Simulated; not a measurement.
# Zr2Zn4, r2SCAN: a self-consistent calculation at fixed positions

Program: an electronic-structure code (development build), plane waves with its own PAW datasets. The cell is a known structure type with other elements put in, at an estimated volume, with no exact symmetry. It was generated, and needn't be a real material.

## Input

Lengths are in Å, energies in eV and positions fractional. Keys for the starting density, mixing and convergence are left out.

```yaml
crystal:
  lattice:
    - [-0.06701575, 3.64293354, 3.56658047]
    - [3.68824228, -0.04786176, 3.54742747]
    - [3.63382355, 3.56936279, 0.00655599]
  atoms:
    - { symbol: Zr, position: [0.055557, 0.001597, 0.980362] }
    - { symbol: Zr, position: [0.314164, 0.132483, 0.244058] }
    - { symbol: Zn, position: [0.590802, 0.594602, 0.688564] }
    - { symbol: Zn, position: [0.185155, 0.609642, 0.565076] }
    - { symbol: Zn, position: [0.597486, 0.588286, 0.221576] }
    - { symbol: Zn, position: [0.617762, 0.145916, 0.640219] }
kpoints:
  mp_grid: { grid: [4, 4, 4], shift: [0.5, 0.0, 0.5] }
magnetization:
  spin_polarized: false
scf:
  occupations: { method: fermi_dirac }
  lower_state_search: "off"
hamiltonian:
  pseudopotentials: { kind: paw }
  xc: r2scan
basis:
  ecutwfc: 500
```

## Result

- Free energy: -21690.9155 eV per cell, -3615.1526 eV per atom (its zero depends on the PAW datasets)
- Energy extrapolated to zero smearing: -21690.8419 eV per cell
- Valence electrons: 72
- k-points at the start of the run: 32
- Spin: not polarised

Electrons near each atom are the smooth valence density's integral over a sphere (radii in Å: Zr 1.40, Zn 1.40). The spheres may overlap, only waves up to 11 Å⁻¹ are summed, and the values aren't ionic charges.

| Atom | Electrons |
|---|---|
| Zr 1 | 10.10 |
| Zr 2 | 10.31 |
| Zn 3 | 11.69 |
| Zn 4 | 12.12 |
| Zn 5 | 12.18 |
| Zn 6 | 11.84 |

Long-wave Fourier components of the smooth valence density, as the integral over the cell of the density times exp(-iG·r), in electrons:

| h k l | d, Å | Re | Im |
|---|---|---|---|
| 1 0 0 | 4.246 | -15.4 | -1.74 |
| 0 1 0 | 4.215 | -4.51 | 3.08 |
| 1 1 1 | 4.145 | -10.8 | -5.95 |
| 0 0 1 | 4.135 | -8.93 | 3.86 |
| 0 1 1 | 3.693 | 9.96 | -4.02 |
| 1 0 1 | 3.628 | 1.98 | 0.29 |
| 1 1 0 | 3.554 | 10.6 | -3.76 |
| 1 -1 0 | 2.632 | 7.59 | -4.29 |
| 1 0 -1 | 2.565 | 11.4 | 1.15 |
| 1 2 1 | 2.556 | 7.03 | 5.57 |
| 2 1 1 | 2.548 | 9.05 | -3.57 |
| 1 1 2 | 2.546 | 10.8 | 11.3 |
| 0 1 -1 | 2.530 | 9.13 | -0.88 |
| 1 -1 -1 | 2.239 | 16.5 | 5.59 |

This state isn't known to be the ground state.
